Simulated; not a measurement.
# FeSnPd2S4, LDA with spin-orbit coupling: a self-consistent calculation at fixed positions

Program: an electronic-structure code (development build), plane waves with its own PAW datasets. The cell is a known structure type with other elements put in, at an estimated volume. It was generated, and needn't be a real material.

## Input

Lengths are in Å, energies in eV and positions fractional. Keys for the starting density, mixing and convergence are left out.

```yaml
crystal:
  lattice:
    - [0.0, 5.618097, 0.0]
    - [5.618097, 0.0, 0.0]
    - [2.809048, 2.809048, -5.363618]
  atoms:
    - { symbol: Fe, position: [0.0, 0.0, 0.0] }
    - { symbol: Sn, position: [0.5, 0.5, 0.0] }
    - { symbol: Pd, position: [0.25, 0.75, 0.5] }
    - { symbol: Pd, position: [0.75, 0.25, 0.5] }
    - { symbol: S, position: [0.377, 0.377, 0.736] }
    - { symbol: S, position: [0.623, 0.113, 0.264] }
    - { symbol: S, position: [0.887, 0.887, 0.736] }
    - { symbol: S, position: [0.113, 0.623, 0.264] }
kpoints:
  mp_grid: { grid: [4, 4, 4], shift: [0.0, 0.0, 0.0] }
magnetization:
  noncollinear: true
  spin_orbit: true
scf:
  occupations: { method: fermi_dirac }
hamiltonian:
  pseudopotentials: { kind: paw_fr }
  xc: lda
basis:
  ecutwfc: 420
```

## Result

- Free energy: -27473.4857 eV per cell, -3434.1857 eV per atom (its zero depends on the PAW datasets)
- Energy extrapolated to zero smearing: -27473.3285 eV per cell
- Valence electrons: 90
- k-points at the start of the run: 13
- Spin: spinor wavefunctions, with every site's spin moment under 0.01 μB

Electrons near each atom are the smooth valence density's integral over a sphere (radii in Å: Fe 1.40, Sn 1.40, Pd 1.40, S 1.32). The spheres may overlap, only waves up to 11 Å⁻¹ are summed, and the values aren't ionic charges.

| Atom | Electrons |
|---|---|
| Fe 1 | 15.41 |
| Sn 2 | 12.36 |
| Pd 3 | 17.45 |
| Pd 4 | 17.45 |
| S 5 | 5.41 |
| S 6 | 5.41 |
| S 7 | 5.41 |
| S 8 | 5.41 |

Long-wave Fourier components of the smooth valence density, as its integral over the cell times exp(-iG·r), in electrons:

| h k l | d, Å | Re | Im |
|---|---|---|---|
| 0 0 1 | 5.364 | -7.09 | 0.00 |
| 0 1 0 | 4.977 | 3.29 | 0.00 |
| 0 1 1 | 4.977 | 3.29 | 0.00 |
| 1 0 0 | 4.977 | 3.29 | 0.00 |
| 1 0 1 | 4.977 | 3.29 | 0.00 |
| 1 -1 0 | 3.973 | -4.89 | 0.00 |
| 1 1 1 | 3.973 | -4.89 | 0.00 |
| 1 -1 1 | 3.192 | 44.6 | 11.3 |
| 1 -1 -1 | 3.192 | 44.6 | -11.3 |
| 1 1 2 | 3.192 | 44.6 | -11.3 |
| 1 1 0 | 3.192 | 44.6 | 11.3 |
| 0 1 2 | 3.017 | 3.04 | 0.00 |
| 0 1 -1 | 3.017 | 3.04 | 0.00 |
| 1 0 2 | 3.017 | 3.04 | 0.00 |

A later search on this cell and these settings reached a lower state, so the state above isn't the ground state.
